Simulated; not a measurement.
# SnH6K2O6, a composed functional: a self-consistent calculation at fixed positions

Program: an electronic-structure code (development build), plane waves with its own PAW datasets. The cell is strained, with displaced atoms. It was generated, and needn't be a real material.

## Input

Lengths are in Å, energies in eV and positions fractional. Keys for the starting density, mixing and convergence are left out.

```yaml
crystal:
  lattice:
    - [3.257662, 1.920806, 4.235766]
    - [-3.218192, 1.941043, 4.196595]
    - [0.037261, -3.735275, 4.160217]
  atoms:
    - { symbol: Sn, position: [0.999447, 0.002023, 0.012017] }
    - { symbol: H, position: [0.23658, 0.354967, 0.800892] }
    - { symbol: H, position: [0.809702, 0.242722, 0.351778] }
    - { symbol: H, position: [0.358707, 0.798663, 0.236435] }
    - { symbol: H, position: [0.763685, 0.647514, 0.194064] }
    - { symbol: H, position: [0.202743, 0.767847, 0.630407] }
    - { symbol: H, position: [0.643268, 0.203142, 0.762565] }
    - { symbol: K, position: [0.280768, 0.30189, 0.284322] }
    - { symbol: K, position: [0.702724, 0.717432, 0.718482] }
    - { symbol: O, position: [0.29596, 0.1753, 0.787068] }
    - { symbol: O, position: [0.795984, 0.290264, 0.172466] }
    - { symbol: O, position: [0.171321, 0.804433, 0.28962] }
    - { symbol: O, position: [0.68882, 0.826022, 0.209452] }
    - { symbol: O, position: [0.208025, 0.701767, 0.816493] }
    - { symbol: O, position: [0.819117, 0.207998, 0.689151] }
kpoints:
  mp_grid: { grid: [4, 4, 4], shift: [0.0, 0.5, 0.5] }
magnetization:
  spin_polarized: false
scf:
  occupations: { method: fermi_dirac }
  lower_state_search: "off"
hamiltonian:
  pseudopotentials: { kind: paw }
  xc: { exchange: { slater: 0.54, rpw86: 0.46 }, correlation: pbe }
basis:
  ecutwfc: 420
```

## Result

- Free energy: -12416.8538 eV per cell, -827.7903 eV per atom (its zero depends on the PAW datasets)
- Energy extrapolated to zero smearing: -12416.8538 eV per cell
- Valence electrons: 74
- k-points at the start of the run: 32
- Spin: not polarised

Electrons near each atom are the smooth valence density's integral over a sphere (radii in Å: Sn 1.40, H 0.66, K 1.40, O 0.95). The spheres may overlap, only waves up to 11 Å⁻¹ are summed, and the values aren't ionic charges.

| Atom | Electrons |
|---|---|
| Sn 1 | 12.94 |
| H 2 | 1.05 |
| H 3 | 1.04 |
| H 4 | 0.98 |
| H 5 | 1.06 |
| H 6 | 0.99 |
| H 7 | 1.10 |
| K 8 | 7.86 |
| K 9 | 7.86 |
| O 10 | 5.83 |
| O 11 | 5.89 |
| O 12 | 5.87 |
| O 13 | 5.82 |
| O 14 | 5.80 |
| O 15 | 5.82 |

Long-wave Fourier components of the smooth valence density, as its integral over the cell times exp(-iG·r), in electrons:

| h k l | d, Å | Re | Im |
|---|---|---|---|
| 1 0 0 | 5.161 | 11.7 | -0.19 |
| 0 1 0 | 5.144 | 12.4 | -0.16 |
| 0 0 1 | 5.128 | 11.9 | -0.78 |
| 1 1 0 | 4.253 | 8.69 | -0.53 |
| 1 0 1 | 4.201 | 8.16 | -1.46 |
| 1 1 1 | 4.197 | 11.5 | -1.17 |
| 0 1 1 | 4.145 | 8.01 | -0.41 |
| 0 1 -1 | 3.272 | 8.61 | 0.99 |
| 1 0 -1 | 3.253 | 8.37 | 1.15 |
| 1 -1 0 | 3.238 | 8.34 | 1.58 |
| 1 1 -1 | 2.776 | 5.48 | 0.56 |
| 2 1 1 | 2.769 | 4.45 | -1.71 |
| 1 -1 1 | 2.751 | 6.45 | -0.60 |
| 1 2 1 | 2.747 | 3.95 | -1.94 |

This state isn't known to be the ground state.
